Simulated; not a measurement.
# Cu20Y4, a composed functional: a self-consistent calculation at fixed positions

Program: an electronic-structure code (development build), plane waves with its own PAW datasets. The cell is strained, with displaced atoms. It was generated, and needn't be a real material.

## Input

Lengths are in Å, energies in eV and positions fractional. Keys for the starting density, mixing and convergence are left out.

```yaml
crystal:
  lattice:
    - [7.55047, 4.475563, -4.130376]
    - [-2.449017, 4.349703, 4.121553]
    - [4.977466, 0.067376, 4.098995]
  atoms:
    - { symbol: Cu, position: [0.997764, 0.700679, 0.357214] }
    - { symbol: Cu, position: [0.464272, 0.134792, 0.351794] }
    - { symbol: Cu, position: [0.248498, 0.451518, 0.828096] }
    - { symbol: Cu, position: [0.729836, 0.912681, 0.855383] }
    - { symbol: Cu, position: [0.260114, 0.059173, 0.12963] }
    - { symbol: Cu, position: [0.779342, 0.609769, 0.102687] }
    - { symbol: Cu, position: [0.484152, 0.865488, 0.671083] }
    - { symbol: Cu, position: [0.004632, 0.307642, 0.678443] }
    - { symbol: Cu, position: [0.225263, 0.74904, 0.999596] }
    - { symbol: Cu, position: [0.992775, 0.006969, 0.551024] }
    - { symbol: Cu, position: [0.751661, 0.203982, 0.966913] }
    - { symbol: Cu, position: [0.49745, 0.49325, 0.49338] }
    - { symbol: Cu, position: [0.14618, 0.375262, 0.185711] }
    - { symbol: Cu, position: [0.637771, 0.933285, 0.208385] }
    - { symbol: Cu, position: [0.371676, 0.107583, 0.749938] }
    - { symbol: Cu, position: [0.883959, 0.64688, 0.719424] }
    - { symbol: Cu, position: [0.008834, 0.453669, 0.989589] }
    - { symbol: Cu, position: [0.48796, 0.020275, 0.025851] }
    - { symbol: Cu, position: [0.259687, 0.199031, 0.487321] }
    - { symbol: Cu, position: [0.78605, 0.77945, 0.418845] }
    - { symbol: "Y", position: [0.996772, 0.964601, 0.990689] }
    - { symbol: "Y", position: [0.485874, 0.558077, 0.991778] }
    - { symbol: "Y", position: [0.244244, 0.751178, 0.515239] }
    - { symbol: "Y", position: [0.717466, 0.262601, 0.533778] }
kpoints:
  mp_grid: { grid: [2, 3, 3], shift: [0.5, 0.0, 0.0] }
magnetization:
  spin_polarized: false
scf:
  occupations: { method: gaussian, width: 0.0234 }
  lower_state_search: "off"
hamiltonian:
  pseudopotentials: { kind: paw }
  xc: { exchange: { slater: 0.8, pbe: 0.2 }, correlation: pbesol }
basis:
  ecutwfc: 420
```

## Result

- Free energy: -145940.2166 eV per cell, -6080.8424 eV per atom (its zero depends on the PAW datasets)
- Energy extrapolated to zero smearing: -145940.2134 eV per cell
- Valence electrons: 424
- k-points at the start of the run: 9
- Spin: not polarised

Electrons near each atom are the smooth valence density's integral over a sphere (radii in Å: Cu 1.40, Y 1.40). The spheres may overlap, only waves up to 11 Å⁻¹ are summed, and the values aren't ionic charges.

| Atom | Electrons |
|---|---|
| Cu 1 | 18.98 |
| Cu 2 | 19.16 |
| Cu 3 | 19.04 |
| Cu 4 | 19.19 |
| Cu 5 | 18.99 |
| Cu 6 | 18.68 |
| Cu 7 | 18.88 |
| Cu 8 | 18.78 |
| Cu 9 | 18.96 |
| Cu 10 | 18.92 |
| Cu 11 | 19.31 |
| Cu 12 | 18.50 |
| Cu 13 | 18.84 |
| Cu 14 | 19.25 |
| Cu 15 | 19.12 |
| Cu 16 | 18.96 |
| Cu 17 | 18.90 |
| Cu 18 | 19.08 |
| Cu 19 | 18.96 |
| Cu 20 | 18.76 |
| Y 21 | 8.99 |
| Y 22 | 8.88 |
| Y 23 | 8.97 |
| Y 24 | 8.83 |

Long-wave Fourier components of the smooth valence density, as its integral over the cell times exp(-iG·r), in electrons:

| h k l | d, Å | Re | Im |
|---|---|---|---|
| 1 0 0 | 8.672 | 5.27 | -11.2 |
| 0 1 0 | 6.097 | 33.8 | 4.45 |
| 1 0 1 | 6.086 | 4.13 | 10.4 |
| 1 -1 0 | 5.951 | -8.50 | -5.66 |
| 0 0 1 | 5.920 | 18.6 | 11.6 |
| 0 1 1 | 4.825 | 4.45 | -4.84 |
| 2 0 1 | 4.383 | -98.3 | -12.6 |
| 1 1 0 | 4.379 | -104 | 18.6 |
| 2 0 0 | 4.336 | -3.30 | 19.7 |
| 1 1 1 | 4.329 | -1.62 | 15.5 |
| 1 -1 1 | 4.286 | -99.7 | 19.1 |
| 2 -1 0 | 4.219 | 5.79 | 12.8 |
| 1 0 -1 | 4.200 | 0.28 | -4.85 |
| 1 -1 -1 | 4.112 | -32.1 | 38.2 |

This state isn't known to be the ground state.
